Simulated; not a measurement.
# SbFe2Na3O6, PBE: a self-consistent calculation at fixed positions

Program: an electronic-structure code (development build), plane waves with its own PAW datasets. The cell is strained, with displaced atoms. It was generated, and needn't be a real material.

## Input

Lengths are in Å, energies in eV and positions fractional. Keys for the starting density, mixing and convergence are left out.

```yaml
crystal:
  lattice:
    - [2.55241, 4.638747, 0.054609]
    - [2.666986, -4.704955, -0.049477]
    - [1.739937, -0.082801, -5.498742]
  atoms:
    - { symbol: Sb, position: [0.972907, 0.981224, 0.004195] }
    - { symbol: Fe, position: [0.683227, 0.329082, 0.007754] }
    - { symbol: Fe, position: [0.33098, 0.657351, 0.002376] }
    - { symbol: Na, position: [0.49619, 0.508567, 0.490462] }
    - { symbol: Na, position: [0.836657, 0.15237, 0.508898] }
    - { symbol: Na, position: [0.184335, 0.847347, 0.4902] }
    - { symbol: O, position: [0.612659, 0.936354, 0.211455] }
    - { symbol: O, position: [0.087295, 0.374553, 0.788512] }
    - { symbol: O, position: [0.376828, 0.064766, 0.79605] }
    - { symbol: O, position: [0.984407, 0.644822, 0.201184] }
    - { symbol: O, position: [0.746461, 0.741055, 0.798545] }
    - { symbol: O, position: [0.207815, 0.238477, 0.200217] }
kpoints:
  mp_grid: { grid: [4, 4, 4], shift: [0.5, 0.0, 0.0] }
magnetization:
  spin_polarized: false
scf:
  occupations: { method: fermi_dirac }
  lower_state_search: "off"
hamiltonian:
  pseudopotentials: { kind: paw }
  xc: pbe
basis:
  ecutwfc: 420
```

## Result

- Free energy: -23308.0303 eV per cell, -1942.3359 eV per atom (its zero depends on the PAW datasets)
- Energy extrapolated to zero smearing: -23307.9531 eV per cell
- Valence electrons: 110
- k-points at the start of the run: 32
- Spin: not polarised

Electrons near each atom are the smooth valence density's integral over a sphere (radii in Å: Sb 1.40, Fe 1.40, Na 1.40, O 0.95). The spheres may overlap, only waves up to 11 Å⁻¹ are summed, and the values aren't ionic charges.

| Atom | Electrons |
|---|---|
| Sb 1 | 14.04 |
| Fe 2 | 15.54 |
| Fe 3 | 15.86 |
| Na 4 | 8.47 |
| Na 5 | 8.53 |
| Na 6 | 8.51 |
| O 7 | 5.72 |
| O 8 | 5.70 |
| O 9 | 5.64 |
| O 10 | 5.70 |
| O 11 | 5.72 |
| O 12 | 5.72 |

Long-wave Fourier components of the smooth valence density, as its integral over the cell times exp(-iG·r), in electrons:

| h k l | d, Å | Re | Im |
|---|---|---|---|
| 0 0 1 | 5.499 | 26.1 | -1.68 |
| 1 -1 0 | 4.670 | -0.54 | 4.30 |
| 0 1 0 | 4.424 | 1.29 | 1.47 |
| 1 0 0 | 4.362 | 1.59 | -0.60 |
| 0 1 1 | 4.037 | -1.36 | -0.15 |
| 1 0 1 | 3.936 | 0.16 | 0.99 |
| 1 -1 -1 | 3.599 | -3.21 | -1.08 |
| 1 -1 1 | 3.521 | -3.05 | 2.21 |
| 1 0 -1 | 3.061 | 0.01 | 2.98 |
| 0 1 -1 | 3.058 | -5.13 | 0.94 |
| 0 0 2 | 2.750 | 27.3 | -1.16 |
| 0 1 2 | 2.695 | -5.81 | 0.36 |
| 1 -2 0 | 2.660 | 5.58 | -2.89 |
| 1 0 2 | 2.648 | -2.77 | 0.50 |

This state isn't known to be the ground state.
